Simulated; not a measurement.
# Ni4Sb4Se4, PBE: a self-consistent calculation at fixed positions

Program: an electronic-structure code (development build), plane waves with its own PAW datasets. The cell is a known structure type with other elements put in, then strained and with its atoms displaced. It was generated, and needn't be a real material.

## Input

Lengths are in Å, energies in eV and positions fractional. Keys for the starting density, mixing and convergence are left out.

```yaml
crystal:
  lattice:
    - [6.277904, -0.004541, 0.011577]
    - [-0.004541, 6.155909, -0.050303]
    - [0.011577, -0.050303, 6.256598]
  atoms:
    - { symbol: Ni, position: [0.969057, 0.98316, 0.988222] }
    - { symbol: Ni, position: [0.50655, 0.003836, 0.478966] }
    - { symbol: Ni, position: [0.488225, 0.512502, 0.017979] }
    - { symbol: Ni, position: [0.024581, 0.489797, 0.524606] }
    - { symbol: Sb, position: [0.623947, 0.627104, 0.631393] }
    - { symbol: Sb, position: [0.867917, 0.370554, 0.117044] }
    - { symbol: Sb, position: [0.118805, 0.865071, 0.358626] }
    - { symbol: Sb, position: [0.384283, 0.12706, 0.859824] }
    - { symbol: Se, position: [0.376795, 0.37604, 0.384404] }
    - { symbol: Se, position: [0.122578, 0.603534, 0.883113] }
    - { symbol: Se, position: [0.874202, 0.11212, 0.620153] }
    - { symbol: Se, position: [0.612506, 0.887414, 0.111629] }
kpoints:
  mp_grid: { grid: [3, 3, 3], shift: [0.5, 0.5, 0.0] }
magnetization:
  spin_polarized: false
scf:
  occupations: { method: fermi_dirac }
  lower_state_search: "off"
hamiltonian:
  pseudopotentials: { kind: paw }
  xc: pbe
basis:
  ecutwfc: 420
```

## Result

- Free energy: -71176.3117 eV per cell, -5931.3593 eV per atom (its zero depends on the PAW datasets)
- Energy extrapolated to zero smearing: -71176.2211 eV per cell
- Valence electrons: 196
- k-points at the start of the run: 14
- Spin: not polarised

Electrons near each atom are the smooth valence density's integral over a sphere (radii in Å: Ni 1.38, Sb 1.40, Se 1.40). The spheres may overlap, only waves up to 11 Å⁻¹ are summed, and the values aren't ionic charges.

| Atom | Electrons |
|---|---|
| Ni 1 | 17.62 |
| Ni 2 | 17.66 |
| Ni 3 | 17.66 |
| Ni 4 | 17.61 |
| Sb 5 | 13.02 |
| Sb 6 | 13.05 |
| Sb 7 | 13.03 |
| Sb 8 | 13.04 |
| Se 9 | 15.04 |
| Se 10 | 15.07 |
| Se 11 | 15.01 |
| Se 12 | 15.09 |

Long-wave Fourier components of the smooth valence density, as its integral over the cell times exp(-iG·r), in electrons:

| h k l | d, Å | Re | Im |
|---|---|---|---|
| 1 0 0 | 6.278 | -1.86 | 0.84 |
| 0 0 1 | 6.256 | 1.51 | 1.15 |
| 0 1 0 | 6.155 | -0.12 | 0.54 |
| 1 0 1 | 4.439 | -0.97 | 12.8 |
| 0 1 -1 | 4.424 | -1.95 | 9.76 |
| 1 0 -1 | 4.423 | 1.35 | -4.28 |
| 1 -1 0 | 4.398 | -1.59 | 12.3 |
| 1 1 0 | 4.392 | -1.64 | 13.4 |
| 0 1 1 | 4.353 | 0.74 | 5.28 |
| 1 -1 1 | 3.622 | 21.3 | 0.28 |
| 1 1 -1 | 3.610 | 26.3 | 2.68 |
| 1 1 1 | 3.579 | 25.9 | -2.10 |
| 1 -1 -1 | 3.574 | 25.6 | 2.25 |
| 2 0 0 | 3.139 | 57.1 | 2.03 |

This state isn't known to be the ground state.
